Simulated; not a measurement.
# Ru4Ge4, LDA with spin-orbit coupling: a self-consistent calculation at fixed positions

Program: an electronic-structure code (development build), plane waves with its own PAW datasets. The cell is a known structure type with other elements put in, at an estimated volume. It was generated, and needn't be a real material.

## Input

Lengths are in Å, energies in eV and positions fractional. Keys for the starting density, mixing and convergence are left out.

```yaml
crystal:
  lattice:
    - [6.213858, 0.0, 0.0]
    - [0.0, 5.55102, 0.0]
    - [0.0, 0.0, 3.452693]
  atoms:
    - { symbol: Ru, position: [0.192, 0.01, 0.25], spin: 2, spin_axis: [0.0, 0.0, 1.0] }
    - { symbol: Ru, position: [0.808, 0.99, 0.75], spin: 2, spin_axis: [0.0, 0.0, 1.0] }
    - { symbol: Ru, position: [0.692, 0.49, 0.75], spin: 2, spin_axis: [0.0, 0.0, 1.0] }
    - { symbol: Ru, position: [0.308, 0.51, 0.25], spin: 2, spin_axis: [0.0, 0.0, 1.0] }
    - { symbol: Ge, position: [0.59, 0.185, 0.25] }
    - { symbol: Ge, position: [0.41, 0.815, 0.75] }
    - { symbol: Ge, position: [0.09, 0.315, 0.75] }
    - { symbol: Ge, position: [0.91, 0.685, 0.25] }
kpoints:
  mp_grid: { grid: [3, 3, 5], shift: [0.0, 0.0, 0.5] }
magnetization:
  noncollinear: true
  spin_orbit: true
scf:
  occupations: { method: fermi_dirac }
hamiltonian:
  pseudopotentials: { kind: paw_fr }
  xc: lda
basis:
  ecutwfc: 420
```

## Result

- Free energy: -39903.5210 eV per cell, -4987.9401 eV per atom (its zero depends on the PAW datasets)
- Energy extrapolated to zero smearing: -39903.3688 eV per cell
- Valence electrons: 120
- k-points at the start of the run: 12
- Spin: spinor wavefunctions, with every site's spin moment under 0.01 μB

Electrons near each atom are the smooth valence density's integral over a sphere (radii in Å: Ru 1.40, Ge 1.40). The spheres may overlap, only waves up to 11 Å⁻¹ are summed, and the values aren't ionic charges.

| Atom | Electrons |
|---|---|
| Ru 1 | 15.46 |
| Ru 2 | 15.46 |
| Ru 3 | 15.46 |
| Ru 4 | 15.46 |
| Ge 5 | 13.43 |
| Ge 6 | 13.43 |
| Ge 7 | 13.43 |
| Ge 8 | 13.43 |

Long-wave Fourier components of the smooth valence density, as the integral over the cell of the density times exp(-iG·r), in electrons:

| h k l | d, Å | Re | Im |
|---|---|---|---|
| 1 1 0 | 4.140 | 2.15 | 0.00 |
| 1 -1 0 | 4.140 | 2.15 | 0.00 |
| 2 0 0 | 3.107 | -13.1 | 0.00 |
| 1 0 1 | 3.018 | -15.5 | 0.00 |
| 1 0 -1 | 3.018 | 15.5 | 0.00 |
| 0 2 0 | 2.776 | 10.2 | 0.00 |
| 2 1 0 | 2.711 | -31.6 | 0.00 |
| 2 -1 0 | 2.711 | 31.6 | 0.00 |
| 1 1 1 | 2.651 | 27.0 | 0.00 |
| 1 1 -1 | 2.651 | -27.0 | 0.00 |
| 1 -1 1 | 2.651 | -27.0 | 0.00 |
| 1 -1 -1 | 2.651 | 27.0 | 0.00 |
| 1 2 0 | 2.534 | 9.85 | 0.00 |
| 1 -2 0 | 2.534 | -9.85 | 0.00 |

This state isn't known to be the ground state.
